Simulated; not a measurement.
# YSe, a composed functional: a self-consistent calculation at fixed positions

Program: an electronic-structure code (development build), plane waves with its own PAW datasets. The cell is a known structure type with other elements put in, at an estimated volume, with no exact symmetry. It was generated, and needn't be a real material.

## Input

Lengths are in Å, energies in eV and positions fractional. Keys for the starting density, mixing and convergence are left out.

```yaml
crystal:
  lattice:
    - [-0.03877723, 3.17422807, 3.00591695]
    - [3.12612567, -0.11666324, 3.08380296]
    - [3.02829697, 3.15428538, -0.01883454]
  atoms:
    - { symbol: "Y", position: [0.999803, 0.008962, 0.988503] }
    - { symbol: Se, position: [0.211874, 0.244875, 0.278646] }
kpoints:
  mp_grid: { grid: [5, 5, 5], shift: [0.0, 0.5, 0.5] }
magnetization:
  spin_polarized: false
scf:
  occupations: { method: fermi_dirac }
  lower_state_search: "off"
hamiltonian:
  pseudopotentials: { kind: paw }
  xc: { exchange: r2scan, correlation: pbe }
basis:
  ecutwfc: 500
```

## Result

- Free energy: -9339.9574 eV per cell, -4669.9787 eV per atom (its zero depends on the PAW datasets)
- Energy extrapolated to zero smearing: -9339.9429 eV per cell
- Valence electrons: 27
- k-points at the start of the run: 63
- Spin: not polarised

Electrons near each atom are the smooth valence density's integral over a sphere (radii in Å: Y 1.40, Se 1.40). The spheres may overlap, only waves up to 11 Å⁻¹ are summed, and the values aren't ionic charges.

| Atom | Electrons |
|---|---|
| Y 1 | 8.93 |
| Se 2 | 15.35 |

Long-wave Fourier components of the smooth valence density, as its integral over the cell times exp(-iG·r), in electrons:

| h k l | d, Å | Re | Im |
|---|---|---|---|
| 0 1 0 | 3.716 | 6.86 | -12.7 |
| 1 0 0 | 3.594 | 9.16 | -11.8 |
| 0 0 1 | 3.566 | 4.01 | -11.4 |
| 1 1 1 | 3.540 | 5.06 | 12.1 |
| 1 0 1 | 3.219 | -5.89 | -0.27 |
| 0 1 1 | 3.094 | -5.70 | 1.74 |
| 1 1 0 | 3.053 | -5.39 | -3.30 |
| 1 -1 0 | 2.280 | 12.3 | 2.02 |
| 0 1 -1 | 2.249 | 12.0 | 1.40 |
| 1 2 1 | 2.193 | 11.9 | 0.94 |
| 1 1 2 | 2.184 | 11.7 | -0.44 |
| 2 1 1 | 2.183 | 11.4 | 2.82 |
| 1 0 -1 | 2.154 | 10.9 | 3.17 |
| 1 -1 1 | 1.969 | 2.94 | -7.21 |

This state isn't known to be the ground state.
